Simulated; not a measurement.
# PtF6Zn, HSE06: a self-consistent calculation at fixed positions

Program: an electronic-structure code (development build), plane waves with its own PAW datasets. The cell matches entry 1536605 of the Crystallography Open Database, at 1.040 times its volume per atom.

## Input

Lengths are in Å, energies in eV and positions fractional. Keys for the starting density, mixing and convergence are left out.

```yaml
crystal:
  lattice:
    - [2.522438, 4.368983, 0.0]
    - [-2.522438, 4.368983, 0.0]
    - [0.0, -2.912656, 4.666682]
  atoms:
    - { symbol: Pt, position: [0.0, 0.0, 0.0] }
    - { symbol: F, position: [0.234, 0.644, 0.745] }
    - { symbol: F, position: [0.867, 0.234, 0.745] }
    - { symbol: F, position: [0.644, 0.867, 0.745] }
    - { symbol: F, position: [0.766, 0.356, 0.255] }
    - { symbol: F, position: [0.133, 0.766, 0.255] }
    - { symbol: F, position: [0.356, 0.133, 0.255] }
    - { symbol: Zn, position: [0.5, 0.5, 0.5] }
kpoints:
  mp_grid: { grid: [3, 3, 2], shift: [0, 0, 0] }
magnetization:
  spin_polarized: false
scf:
  occupations: { method: fermi_dirac }
hamiltonian:
  pseudopotentials: { kind: paw }
  xc: hse06
basis:
  ecutwfc: 420
```

## Result

The hybrid ran on the mesh above. Its free energy and density were then corrected to a 4×4×4 mesh, by adding the change that a PBE run showed between the two meshes.

- Free energy: -20690.3691 eV per cell, -2586.2961 eV per atom (its zero depends on the PAW datasets)
- Valence electrons: 72
- k-points at the start of the run: 10
- Spin: not polarised

Electrons near each atom are the smooth valence density's integral over a sphere (radii in Å: Pt 1.40, F 0.96, Zn 1.40). The spheres may overlap, only waves up to 11 Å⁻¹ are summed, and the values aren't ionic charges.

| Atom | Electrons |
|---|---|
| Pt 1 | 17.72 |
| F 2 | 6.79 |
| F 3 | 6.79 |
| F 4 | 6.79 |
| F 5 | 6.79 |
| F 6 | 6.79 |
| F 7 | 6.79 |
| Zn 8 | 11.71 |

Long-wave Fourier components of the smooth valence density, as its integral over the cell times exp(-iG·r), in electrons:

| h k l | d, Å | Re | Im |
|---|---|---|---|
| 0 0 1 | 4.667 | 2.83 | 0.00 |
| 0 1 0 | 4.171 | 5.54 | 0.00 |
| 1 0 0 | 4.171 | 5.54 | 0.00 |
| 1 1 -1 | 4.171 | 5.54 | 0.00 |
| 0 1 -1 | 3.706 | 27.7 | 0.00 |
| 1 0 -1 | 3.706 | 27.7 | 0.00 |
| 1 1 0 | 3.706 | 27.7 | 0.00 |
| 1 0 1 | 2.732 | 12.0 | 0.00 |
| 0 1 1 | 2.732 | 12.0 | 0.00 |
| 1 1 -2 | 2.732 | 12.0 | 0.00 |
| 1 -1 0 | 2.522 | 3.28 | 0.00 |
| 2 1 -1 | 2.522 | 3.28 | 0.00 |
| 1 2 -1 | 2.522 | 3.28 | 0.00 |
| 1 1 1 | 2.357 | -0.85 | 0.00 |

This state isn't known to be the ground state.
